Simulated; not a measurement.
# Ba4CdPb, r2SCAN: a self-consistent calculation at fixed positions

Program: an electronic-structure code (development build), plane waves with its own PAW datasets. The cell is a crystal's, with a point defect. It was generated, and needn't be a real material.

## Input

Lengths are in Å, energies in eV and positions fractional. Keys for the starting density, mixing and convergence are left out.

```yaml
crystal:
  lattice:
    - [0.018793, 8.427495, -0.000422]
    - [4.196088, 0.009397, -0.021921]
    - [2.142383, 2.111954, -7.575359]
  atoms:
    - { symbol: Ba, position: [0.189154, 0.349166, 0.250085] }
    - { symbol: Ba, position: [0.67832, 0.365346, 0.272018] }
    - { symbol: Ba, position: [0.317248, 0.662028, 0.737434] }
    - { symbol: Ba, position: [0.805824, 0.604241, 0.737612] }
    - { symbol: Cd, position: [0.014092, 0.988402, 0.007487] }
    - { symbol: Pb, position: [0.507427, 0.012874, 0.992432] }
kpoints:
  mp_grid: { grid: [3, 5, 3], shift: [0.0, 0.5, 0.0] }
magnetization:
  spin_polarized: false
scf:
  occupations: { method: fermi_dirac, width: 0.0256 }
  lower_state_search: "off"
hamiltonian:
  pseudopotentials: { kind: paw }
  xc: r2scan
basis:
  ecutwfc: 500
```

## Result

- Free energy: -44049.0579 eV per cell, -7341.5097 eV per atom (its zero depends on the PAW datasets)
- Energy extrapolated to zero smearing: -44049.0522 eV per cell
- Valence electrons: 74
- k-points at the start of the run: 23
- Spin: not polarised

Electrons near each atom are the smooth valence density's integral over a sphere (radii in Å: Ba 1.40, Cd 1.40, Pb 1.40). The spheres may overlap, only waves up to 11 Å⁻¹ are summed, and the values aren't ionic charges.

| Atom | Electrons |
|---|---|
| Ba 1 | 7.37 |
| Ba 2 | 7.35 |
| Ba 3 | 7.36 |
| Ba 4 | 7.36 |
| Cd 5 | 18.75 |
| Pb 6 | 12.15 |

Long-wave Fourier components of the smooth valence density, as its integral over the cell times exp(-iG·r), in electrons:

| h k l | d, Å | Re | Im |
|---|---|---|---|
| 1 0 0 | 8.118 | 4.94 | -1.09 |
| 0 0 1 | 7.564 | 29.0 | -0.25 |
| 1 0 1 | 6.467 | 5.90 | -3.50 |
| 1 0 -1 | 4.915 | 6.91 | -0.39 |
| 2 0 1 | 4.059 | 11.6 | -4.46 |
| 2 0 0 | 4.059 | 11.1 | -4.16 |
| 0 1 1 | 4.054 | 11.1 | -0.38 |
| 0 1 0 | 4.032 | 12.3 | -0.14 |
| 1 0 2 | 3.846 | 5.19 | -3.63 |
| 0 0 2 | 3.782 | 5.55 | -0.73 |
| 1 1 1 | 3.738 | 7.18 | 0.87 |
| 1 -1 0 | 3.717 | 5.40 | -3.72 |
| 1 -1 -1 | 3.525 | 6.00 | 0.82 |
| 1 1 0 | 3.515 | 6.70 | -1.00 |

This state isn't known to be the ground state.
